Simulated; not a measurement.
# RhGa, PBEsol with spin-orbit coupling: a self-consistent calculation at fixed positions

Program: an electronic-structure code (development build), plane waves with its own PAW datasets. The cell is a known structure type with other elements put in, then strained and with its atoms displaced. It was generated, and needn't be a real material.

## Input

Lengths are in Å, energies in eV and positions fractional. Keys for the starting density, mixing and convergence are left out.

```yaml
crystal:
  lattice:
    - [3.009966, 0.04986, -0.035991]
    - [0.04986, 3.145035, 0.03983]
    - [-0.035991, 0.03983, 2.932414]
  atoms:
    - { symbol: Rh, position: [0.054444, 0.981888, 0.040609] }
    - { symbol: Ga, position: [0.47154, 0.482002, 0.503794] }
kpoints:
  mp_grid: { grid: [6, 6, 6], shift: [0.5, 0.0, 0.0] }
magnetization:
  noncollinear: true
  spin_orbit: true
scf:
  occupations: { method: fermi_dirac, width: 0.0102 }
hamiltonian:
  pseudopotentials: { kind: paw_fr }
  xc: pbesol
basis:
  ecutwfc: 420
```

## Result

- Free energy: -10084.9630 eV per cell, -5042.4815 eV per atom (its zero depends on the PAW datasets)
- Energy extrapolated to zero smearing: -10084.9628 eV per cell
- Valence electrons: 30
- k-points at the start of the run: 108
- Spin: spinor wavefunctions, with every site's spin moment under 0.01 μB

Electrons near each atom are the smooth valence density's integral over a sphere (radii in Å: Rh 1.40, Ga 1.40). The spheres may overlap, only waves up to 11 Å⁻¹ are summed, and the values aren't ionic charges.

| Atom | Electrons |
|---|---|
| Rh 1 | 16.46 |
| Ga 2 | 12.46 |

Long-wave Fourier components of the smooth valence density, as the integral over the cell of the density times exp(-iG·r), in electrons:

| h k l | d, Å | Re | Im |
|---|---|---|---|
| 0 1 0 | 3.143 | 1.84 | 0.22 |
| 1 0 0 | 3.008 | 1.19 | -5.28 |
| 0 0 1 | 2.931 | 1.22 | -2.47 |
| 1 1 0 | 2.210 | 14.6 | 0.41 |
| 0 1 1 | 2.173 | 14.8 | -0.40 |
| 1 -1 0 | 2.138 | 13.8 | -2.74 |
| 1 0 -1 | 2.126 | 14.4 | 0.83 |
| 0 1 -1 | 2.115 | 13.9 | 3.58 |
| 1 0 1 | 2.074 | 12.8 | -2.85 |
| 1 1 1 | 1.765 | -1.26 | -4.17 |
| 1 1 -1 | 1.764 | -0.56 | -1.79 |
| 1 -1 -1 | 1.758 | -0.97 | -1.63 |
| 1 -1 1 | 1.699 | -2.24 | -3.52 |
| 0 2 0 | 1.571 | 9.56 | 2.20 |

This state isn't known to be the ground state.
